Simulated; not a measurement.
# Be4Li4Sb4Hg, PBE: a self-consistent calculation at fixed positions

Program: an electronic-structure code (development build), plane waves with its own PAW datasets. The cell is a crystal's, with a point defect. It was generated, and needn't be a real material.

## Input

Lengths are in Å, energies in eV and positions fractional. Keys for the starting density, mixing and convergence are left out.

```yaml
crystal:
  lattice:
    - [6.646357, 3.672184, -0.032906]
    - [-2.23702, 3.70954, 0.03927]
    - [-0.058545, 0.039761, 6.991349]
  atoms:
    - { symbol: Be, position: [0.176805, 0.506944, 0.001284] }
    - { symbol: Be, position: [0.671153, 0.99341, 0.002866] }
    - { symbol: Be, position: [0.307483, 0.992478, 0.502021] }
    - { symbol: Be, position: [0.861363, 0.496, 0.520114] }
    - { symbol: Li, position: [0.000329, 0.027135, 0.166801] }
    - { symbol: Li, position: [0.511608, 0.514727, 0.150271] }
    - { symbol: Li, position: [0.992597, 0.016501, 0.672147] }
    - { symbol: Li, position: [0.503239, 0.498649, 0.678908] }
    - { symbol: Sb, position: [0.171248, 0.487571, 0.407428] }
    - { symbol: Sb, position: [0.666253, 0.026506, 0.366496] }
    - { symbol: Sb, position: [0.326926, 0.994351, 0.880077] }
    - { symbol: Sb, position: [0.823241, 0.507182, 0.889544] }
    - { symbol: Hg, position: [0.200579, 0.516238, 0.728687] }
kpoints:
  mp_grid: { grid: [3, 4, 3], shift: [0.5, 0.5, 0.5] }
magnetization:
  spin_polarized: false
scf:
  occupations: { method: fermi_dirac }
  lower_state_search: "off"
hamiltonian:
  pseudopotentials: { kind: paw }
  xc: pbe
basis:
  ecutwfc: 420
```

## Result

- Free energy: -40935.7637 eV per cell, -3148.9049 eV per atom (its zero depends on the PAW datasets)
- Energy extrapolated to zero smearing: -40935.7208 eV per cell
- Valence electrons: 100
- k-points at the start of the run: 18
- Spin: not polarised

Electrons near each atom are the smooth valence density's integral over a sphere (radii in Å: Be 1.31, Li 1.40, Sb 1.40, Hg 1.40). The spheres may overlap, only waves up to 11 Å⁻¹ are summed, and the values aren't ionic charges.

| Atom | Electrons |
|---|---|
| Be 1 | 2.59 |
| Be 2 | 1.67 |
| Be 3 | 1.76 |
| Be 4 | 1.63 |
| Li 5 | 2.57 |
| Li 6 | 2.65 |
| Li 7 | 2.81 |
| Li 8 | 2.87 |
| Sb 9 | 13.60 |
| Sb 10 | 13.14 |
| Sb 11 | 13.41 |
| Sb 12 | 13.22 |
| Hg 13 | 19.54 |

Long-wave Fourier components of the smooth valence density, as its integral over the cell times exp(-iG·r), in electrons:

| h k l | d, Å | Re | Im |
|---|---|---|---|
| 1 0 0 | 7.588 | 5.36 | -17.4 |
| 0 0 1 | 6.990 | -1.98 | 18.8 |
| 1 0 -1 | 5.162 | -20.2 | -1.23 |
| 1 0 1 | 5.120 | 15.9 | 10.7 |
| 0 1 0 | 4.328 | -15.8 | -0.57 |
| 1 -1 0 | 3.822 | -20.0 | 13.2 |
| 2 0 0 | 3.794 | -29.0 | -9.67 |
| 0 1 1 | 3.710 | -0.71 | -13.6 |
| 1 1 0 | 3.700 | -15.4 | 13.3 |
| 0 1 -1 | 3.651 | 6.57 | 18.2 |
| 0 0 2 | 3.495 | -8.97 | 28.2 |
| 1 -1 -1 | 3.382 | -7.71 | -20.4 |
| 2 0 -1 | 3.346 | 14.5 | 34.3 |
| 1 -1 1 | 3.326 | 11.7 | -28.6 |

This state isn't known to be the ground state.
